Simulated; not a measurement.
# Ba2Tb2F12, r2SCAN: a self-consistent calculation at fixed positions

Program: an electronic-structure code (development build), plane waves with its own PAW datasets. The cell is a slab in vacuum. It was generated, and needn't be a real material.

## Input

Lengths are in Å, energies in eV and positions fractional. Keys for the starting density, mixing and convergence are left out.

```yaml
crystal:
  lattice:
    - [6.999676, 0.0, 0.0]
    - [-2.623985, 6.438713, 0.0]
    - [0.0, 0.0, 21.79705058]
  atoms:
    - { symbol: Ba, position: [0.245861, 0.739415, 0.53679998] }
    - { symbol: Ba, position: [0.741996, 0.255122, 0.50222569] }
    - { symbol: Tb, position: [0.243588, 0.247372, 0.38996102] }
    - { symbol: Tb, position: [0.754557, 0.750827, 0.39207329] }
    - { symbol: F, position: [0.414816, 0.563169, 0.60724019] }
    - { symbol: F, position: [0.07018, 0.920012, 0.61003898] }
    - { symbol: F, position: [0.56804, 0.41994, 0.42852967] }
    - { symbol: F, position: [0.927916, 0.062901, 0.42977261] }
    - { symbol: F, position: [0.672832, 0.940099, 0.58744114] }
    - { symbol: F, position: [0.816613, 0.557052, 0.58287767] }
    - { symbol: F, position: [0.936338, 0.662677, 0.45736225] }
    - { symbol: F, position: [0.556859, 0.81891, 0.45515991] }
    - { symbol: F, position: [0.32619, 0.062974, 0.45460082] }
    - { symbol: F, position: [0.194714, 0.428314, 0.45687722] }
    - { symbol: F, position: [0.042, 0.311495, 0.58120039] }
    - { symbol: F, position: [0.435471, 0.174195, 0.5821658] }
kpoints:
  mp_grid: { grid: [3, 3, 1], shift: [0.5, 0.0, 0.0] }
magnetization:
  spin_polarized: false
scf:
  occupations: { method: fermi_dirac }
hamiltonian:
  pseudopotentials: { kind: paw }
  xc: r2scan
efield:
  axis: 3
  dipole_correction: true
basis:
  ecutwfc: 500
```

## Result

- Free energy: -41554.6640 eV per cell, -2597.1665 eV per atom (its zero depends on the PAW datasets)
- Energy extrapolated to zero smearing: -41554.2454 eV per cell
- Valence electrons: 142
- k-points at the start of the run: 5
- Spin: not polarised

Electrons near each atom are the smooth valence density's integral over a sphere (radii in Å: Ba 1.40, Tb 1.40, F 0.96). The spheres may overlap, only waves up to 11 Å⁻¹ are summed, and the values aren't ionic charges.

| Atom | Electrons |
|---|---|
| Ba 1 | 7.33 |
| Ba 2 | 7.34 |
| Tb 3 | 16.97 |
| Tb 4 | 16.89 |
| F 5 | 6.43 |
| F 6 | 6.41 |
| F 7 | 6.75 |
| F 8 | 6.76 |
| F 9 | 6.46 |
| F 10 | 6.49 |
| F 11 | 6.73 |
| F 12 | 6.73 |
| F 13 | 6.72 |
| F 14 | 6.74 |
| F 15 | 6.49 |
| F 16 | 6.48 |

Long-wave Fourier components of the smooth valence density, as its integral over the cell times exp(-iG·r), in electrons:

| h k l | d, Å | Re | Im |
|---|---|---|---|
| 0 0 1 | 21.797 | -123 | -11.7 |
| 0 0 2 | 10.899 | 73.1 | 18.3 |
| 0 0 3 | 7.266 | -13.9 | -18.8 |
| 1 0 0 | 6.482 | 0.14 | -0.17 |
| 0 1 0 | 6.439 | -0.39 | -1.11 |
| 1 0 1 | 6.213 | 1.83 | -0.25 |
| 1 0 -1 | 6.213 | -1.67 | -0.03 |
| 0 1 1 | 6.175 | -1.96 | 1.08 |
| 0 1 -1 | 6.175 | 3.25 | 1.36 |
| 1 -1 0 | 5.789 | 30.2 | -0.73 |
| 1 -1 1 | 5.595 | -21.3 | -20.2 |
| 1 -1 -1 | 5.595 | -20.8 | 21.6 |
| 1 0 2 | 5.571 | -3.14 | 0.73 |
| 1 0 -2 | 5.571 | 2.01 | 0.65 |

This state isn't known to be the ground state.
